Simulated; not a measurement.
# Ga10Mn4, r2SCAN: a self-consistent calculation at fixed positions

Program: an electronic-structure code (development build), plane waves with its own PAW datasets. The cell is strained, with displaced atoms. It was generated, and needn't be a real material.

## Input

Lengths are in Å, energies in eV and positions fractional. Keys for the starting density, mixing and convergence are left out.

```yaml
crystal:
  lattice:
    - [8.933024, -0.012842, 0.00179]
    - [-0.012842, 8.941538, -0.012533]
    - [0.000547, -0.003833, 2.713596]
  atoms:
    - { symbol: Ga, position: [0.509745, 0.00215, 0.986849] }
    - { symbol: Ga, position: [0.000918, 0.493703, 0.041275] }
    - { symbol: Ga, position: [0.219952, 0.054316, 0.012329] }
    - { symbol: Ga, position: [0.930813, 0.19603, 0.971505] }
    - { symbol: Ga, position: [0.780789, 0.933234, 0.001949] }
    - { symbol: Ga, position: [0.05581, 0.806286, 0.980079] }
    - { symbol: Ga, position: [0.70334, 0.429708, 0.03335] }
    - { symbol: Ga, position: [0.439156, 0.290087, 0.046589] }
    - { symbol: Ga, position: [0.28181, 0.545028, 0.018408] }
    - { symbol: Ga, position: [0.544045, 0.699055, 0.991792] }
    - { symbol: Mn, position: [0.679153, 0.185972, 0.509305] }
    - { symbol: Mn, position: [0.831983, 0.683289, 0.49703] }
    - { symbol: Mn, position: [0.324606, 0.812609, 0.480857] }
    - { symbol: Mn, position: [0.183419, 0.322695, 0.480476] }
kpoints:
  mp_grid: { grid: [2, 2, 7], shift: [0.0, 0.0, 0.0] }
magnetization:
  spin_polarized: false
scf:
  occupations: { method: fermi_dirac }
  lower_state_search: "off"
hamiltonian:
  pseudopotentials: { kind: paw }
  xc: r2scan
basis:
  ecutwfc: 500
```

## Result

- Free energy: -53515.8724 eV per cell, -3822.5623 eV per atom (its zero depends on the PAW datasets)
- Energy extrapolated to zero smearing: -53515.5988 eV per cell
- Valence electrons: 190
- k-points at the start of the run: 16
- Spin: not polarised

Electrons near each atom are the smooth valence density's integral over a sphere (radii in Å: Ga 1.40, Mn 1.40). The spheres may overlap, only waves up to 11 Å⁻¹ are summed, and the values aren't ionic charges.

| Atom | Electrons |
|---|---|
| Ga 1 | 12.33 |
| Ga 2 | 12.24 |
| Ga 3 | 12.11 |
| Ga 4 | 12.07 |
| Ga 5 | 12.18 |
| Ga 6 | 12.11 |
| Ga 7 | 12.16 |
| Ga 8 | 12.19 |
| Ga 9 | 12.24 |
| Ga 10 | 12.10 |
| Mn 11 | 14.68 |
| Mn 12 | 14.52 |
| Mn 13 | 14.53 |
| Mn 14 | 14.61 |

Long-wave Fourier components of the smooth valence density, as its integral over the cell times exp(-iG·r), in electrons:

| h k l | d, Å | Re | Im |
|---|---|---|---|
| 0 1 0 | 8.941 | 0.28 | -1.61 |
| 1 0 0 | 8.933 | -1.61 | -0.35 |
| 1 -1 0 | 6.329 | -11.4 | 0.80 |
| 1 1 0 | 6.311 | -9.06 | 4.19 |
| 0 2 0 | 4.471 | -15.3 | 3.81 |
| 2 0 0 | 4.466 | -15.5 | 1.76 |
| 1 -2 0 | 4.003 | -12.1 | -3.88 |
| 2 -1 0 | 4.000 | 15.5 | -3.89 |
| 1 2 0 | 3.993 | 14.9 | -1.41 |
| 2 1 0 | 3.991 | -16.0 | 4.24 |
| 2 -2 0 | 3.164 | -15.7 | -2.35 |
| 2 2 0 | 3.155 | -6.69 | -9.91 |
| 0 3 0 | 2.981 | -1.88 | -2.24 |
| 3 0 0 | 2.978 | -0.45 | 4.86 |

This state isn't known to be the ground state.
